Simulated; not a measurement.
# Nb4Se8Sn, PBE: a self-consistent calculation at fixed positions

Program: an electronic-structure code (development build), plane waves with its own PAW datasets. The cell is a known structure type with other elements put in, then strained and with its atoms displaced. It was generated, and needn't be a real material.

## Input

Lengths are in Å, energies in eV and positions fractional. Keys for the starting density, mixing and convergence are left out.

```yaml
crystal:
  lattice:
    - [0.072723, 5.280276, 5.20262]
    - [5.149236, 0.167047, 5.108295]
    - [5.356655, 5.393371, -0.040372]
  atoms:
    - { symbol: Nb, position: [0.396439, 0.397746, 0.385641] }
    - { symbol: Nb, position: [0.81198, 0.398894, 0.393492] }
    - { symbol: Nb, position: [0.401052, 0.39312, 0.814633] }
    - { symbol: Nb, position: [0.389434, 0.809601, 0.395238] }
    - { symbol: Se, position: [0.641187, 0.647157, 0.646047] }
    - { symbol: Se, position: [0.099619, 0.63088, 0.644093] }
    - { symbol: Se, position: [0.629683, 0.649943, 0.079937] }
    - { symbol: Se, position: [0.62296, 0.101201, 0.631831] }
    - { symbol: Se, position: [0.134492, 0.127074, 0.138557] }
    - { symbol: Se, position: [0.608484, 0.13671, 0.131395] }
    - { symbol: Se, position: [0.126151, 0.143296, 0.598153] }
    - { symbol: Se, position: [0.139611, 0.607265, 0.125397] }
    - { symbol: Sn, position: [0.984752, 0.016161, 0.006184] }
kpoints:
  mp_grid: { grid: [3, 3, 3], shift: [0.0, 0.5, 0.5] }
magnetization:
  spin_polarized: false
scf:
  occupations: { method: fermi_dirac }
  lower_state_search: "off"
hamiltonian:
  pseudopotentials: { kind: paw }
  xc: pbe
basis:
  ecutwfc: 420
```

## Result

- Free energy: -67993.8218 eV per cell, -5230.2940 eV per atom (its zero depends on the PAW datasets)
- Energy extrapolated to zero smearing: -67993.7065 eV per cell
- Valence electrons: 194
- k-points at the start of the run: 14
- Spin: not polarised

Electrons near each atom are the smooth valence density's integral over a sphere (radii in Å: Nb 1.40, Se 1.40, Sn 1.40). The spheres may overlap, only waves up to 11 Å⁻¹ are summed, and the values aren't ionic charges.

| Atom | Electrons |
|---|---|
| Nb 1 | 11.41 |
| Nb 2 | 11.30 |
| Nb 3 | 11.37 |
| Nb 4 | 11.37 |
| Se 5 | 15.05 |
| Se 6 | 15.23 |
| Se 7 | 15.13 |
| Se 8 | 15.26 |
| Se 9 | 15.23 |
| Se 10 | 15.33 |
| Se 11 | 15.15 |
| Se 12 | 15.22 |
| Sn 13 | 12.67 |

Long-wave Fourier components of the smooth valence density, as its integral over the cell times exp(-iG·r), in electrons:

| h k l | d, Å | Re | Im |
|---|---|---|---|
| 0 0 1 | 6.158 | -6.59 | -7.97 |
| 1 1 1 | 6.094 | -6.30 | 4.84 |
| 1 0 0 | 5.986 | -9.84 | -8.26 |
| 0 1 0 | 5.841 | -8.36 | -8.85 |
| 1 0 1 | 5.247 | 6.54 | 0.78 |
| 0 1 1 | 5.210 | 7.30 | -0.81 |
| 1 1 0 | 5.174 | 9.41 | 0.39 |
| 1 1 2 | 3.800 | 14.0 | 0.14 |
| 1 0 -1 | 3.720 | 12.8 | 2.29 |
| 2 1 1 | 3.705 | 13.0 | 7.64 |
| 0 1 -1 | 3.663 | 13.2 | 4.48 |
| 1 2 1 | 3.624 | 13.7 | -2.19 |
| 1 -1 0 | 3.602 | 11.8 | 3.50 |
| 0 1 2 | 3.209 | 15.7 | -13.4 |

This state isn't known to be the ground state.
